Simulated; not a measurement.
# GaBe4Se8, PBE: a self-consistent calculation at fixed positions

Program: an electronic-structure code (development build), plane waves with its own PAW datasets. The cell is disordered. It was generated, and needn't be a real material.

## Input

Lengths are in Å, energies in eV and positions fractional. Keys for the starting density, mixing and convergence are left out.

```yaml
crystal:
  lattice:
    - [7.084194, -0.980556, -0.027775]
    - [0.521603, 6.306938, 0.17004]
    - [0.927812, -0.444373, 5.803481]
  atoms:
    - { symbol: Ga, position: [0.386132, 0.66655, 0.151863] }
    - { symbol: Be, position: [0.88906, 0.104432, 0.232266] }
    - { symbol: Be, position: [0.622663, 0.95399, 0.917747] }
    - { symbol: Be, position: [0.544866, 0.261365, 0.667021] }
    - { symbol: Be, position: [0.103402, 0.402957, 0.338946] }
    - { symbol: Se, position: [0.214802, 0.190643, 0.944776] }
    - { symbol: Se, position: [0.267111, 0.071217, 0.466204] }
    - { symbol: Se, position: [0.698211, 0.459806, 0.282506] }
    - { symbol: Se, position: [0.966898, 0.735566, 0.012789] }
    - { symbol: Se, position: [0.906166, 0.195214, 0.69479] }
    - { symbol: Se, position: [0.292825, 0.615516, 0.696446] }
    - { symbol: Se, position: [0.967933, 0.757325, 0.532163] }
    - { symbol: Se, position: [0.605832, 0.869812, 0.471079] }
kpoints:
  mp_grid: { grid: [3, 3, 3], shift: [0.5, 0.5, 0.0] }
magnetization:
  spin_polarized: false
scf:
  occupations: { method: fermi_dirac }
  lower_state_search: "off"
hamiltonian:
  pseudopotentials: { kind: paw }
  xc: pbe
basis:
  ecutwfc: 420
```

## Result

- Free energy: -47900.2691 eV per cell, -3684.6361 eV per atom (its zero depends on the PAW datasets)
- Energy extrapolated to zero smearing: -47900.1509 eV per cell
- Valence electrons: 149
- k-points at the start of the run: 14
- Spin: not polarised

Electrons near each atom are the smooth valence density's integral over a sphere (radii in Å: Ga 1.40, Be 1.31, Se 1.40). The spheres may overlap, only waves up to 11 Å⁻¹ are summed, and the values aren't ionic charges.

| Atom | Electrons |
|---|---|
| Ga 1 | 11.68 |
| Be 2 | 1.34 |
| Be 3 | 1.22 |
| Be 4 | 1.31 |
| Be 5 | 1.39 |
| Se 6 | 14.75 |
| Se 7 | 14.83 |
| Se 8 | 14.80 |
| Se 9 | 14.74 |
| Se 10 | 14.85 |
| Se 11 | 14.77 |
| Se 12 | 14.77 |
| Se 13 | 14.82 |

Long-wave Fourier components of the smooth valence density, as its integral over the cell times exp(-iG·r), in electrons:

| h k l | d, Å | Re | Im |
|---|---|---|---|
| 1 0 0 | 7.048 | 13.3 | -12.3 |
| 0 1 0 | 6.319 | 2.88 | 19.4 |
| 0 0 1 | 5.814 | -20.0 | 3.78 |
| 1 0 1 | 4.887 | 22.1 | 8.68 |
| 1 -1 0 | 4.826 | 10.3 | -3.29 |
| 1 1 0 | 4.592 | 1.68 | -8.72 |
| 0 1 -1 | 4.337 | -25.3 | -16.4 |
| 0 1 1 | 4.222 | -4.55 | 2.91 |
| 1 0 -1 | 4.168 | -6.01 | -30.4 |
| 1 -1 1 | 3.978 | -13.9 | -5.58 |
| 1 1 1 | 3.763 | -10.5 | 10.2 |
| 2 0 0 | 3.524 | -10.7 | 14.0 |
| 1 -1 -1 | 3.495 | 29.6 | 1.63 |
| 1 1 -1 | 3.463 | 17.8 | 1.25 |

This state isn't known to be the ground state.
